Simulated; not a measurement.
# BN3H9I, r2SCAN: a self-consistent calculation at fixed positions

Program: an electronic-structure code (development build), plane waves with its own PAW datasets. The system is an isolated atom, molecule or cluster in a periodic box.

## Input

Lengths are in Å, energies in eV and positions fractional. Keys for the starting density, mixing and convergence are left out.

```yaml
crystal:
  lattice:
    - [14.931779, 0.0, 0.0]
    - [0.0, 15.092757, 0.0]
    - [0.0, 0.0, 15.115378]
  atoms:
    - { symbol: B, position: [0.526005737, 0.489265071, 0.481113685] }
    - { symbol: "N", position: [0.515996636, 0.430463486, 0.57024355] }
    - { symbol: H, position: [0.560303997, 0.375731963, 0.570994514] }
    - { symbol: H, position: [0.526872471, 0.464207098, 0.624830332] }
    - { symbol: H, position: [0.450797745, 0.40656275, 0.57843061] }
    - { symbol: "N", position: [0.556906593, 0.582667985, 0.508582323] }
    - { symbol: H, position: [0.615887098, 0.585308029, 0.534237458] }
    - { symbol: H, position: [0.568050323, 0.624268037, 0.451787816] }
    - { symbol: H, position: [0.511188156, 0.611503264, 0.549850031] }
    - { symbol: "N", position: [0.429332557, 0.489775916, 0.436202508] }
    - { symbol: H, position: [0.412510673, 0.426393021, 0.420952078] }
    - { symbol: H, position: [0.379782676, 0.513847173, 0.471754959] }
    - { symbol: H, position: [0.437080242, 0.537201461, 0.375169668] }
    - { symbol: I, position: [0.620217324, 0.432830215, 0.403484685] }
kpoints:
  mp_grid: { grid: [1, 1, 1], shift: [0.0, 0.0, 0.0] }
magnetization:
  spin_polarized: true
scf:
  occupations: { method: fermi_dirac }
hamiltonian:
  pseudopotentials: { kind: paw }
  xc: r2scan
total_charge: 1
basis:
  ecutwfc: 500
```

## Result

- Free energy: -8979.5739 eV per cell, -641.3981 eV per atom (its zero depends on the PAW datasets)
- Energy extrapolated to zero smearing: -8979.5711 eV per cell
- Valence electrons: 43
- k-points at the start of the run: 1
- Spin: collinear
- Total spin moment of the cell: about 1.0 μB

Electrons near each atom are the smooth valence density's integral over a sphere (radii in Å: B 1.15, N 1.02, H 0.66, I 1.40). The spheres may overlap, only waves up to 11 Å⁻¹ are summed, and the values aren't ionic charges. The spin moments are the program's own, from other spheres that don't overlap.

| Atom | Electrons | Spin moment, μB |
|---|---|---|
| B 1 | 3.93 | 0.00 |
| N 2 | 5.58 | 0.01 |
| H 3 | 0.87 | 0.01 |
| H 4 | 1.02 | 0.00 |
| H 5 | 0.89 | 0.00 |
| N 6 | 5.66 | 0.01 |
| H 7 | 1.05 | 0.00 |
| H 8 | 0.84 | 0.01 |
| H 9 | 0.94 | 0.00 |
| N 10 | 5.53 | 0.02 |
| H 11 | 0.95 | 0.00 |
| H 12 | 1.01 | 0.00 |
| H 13 | 0.71 | 0.03 |
| I 14 | 15.29 | 0.00 |

Long-wave Fourier components of the smooth valence density, as its integral over the cell times exp(-iG·r), in electrons:

| h k l | d, Å | Re | Im |
|---|---|---|---|
| 0 0 1 | 15.115 | -37.3 | -9.01 |
| 0 1 0 | 15.093 | -38.4 | -6.67 |
| 1 0 0 | 14.932 | -35.9 | 11.7 |
| 0 1 1 | 10.680 | 30.7 | 13.4 |
| 0 1 -1 | 10.680 | 35.9 | -3.25 |
| 1 0 1 | 10.623 | 35.9 | -3.56 |
| 1 0 -1 | 10.623 | 26.7 | -15.7 |
| 1 1 0 | 10.615 | 35.3 | -5.08 |
| 1 -1 0 | 10.615 | 28.8 | -14.9 |
| 1 1 1 | 8.687 | -32.8 | -3.49 |
| 1 1 -1 | 8.687 | -28.0 | 12.5 |
| 1 -1 1 | 8.687 | -31.1 | 8.57 |
| 1 -1 -1 | 8.687 | -20.0 | 15.2 |
| 0 0 2 | 7.558 | 23.1 | 13.7 |

This state isn't known to be the ground state.
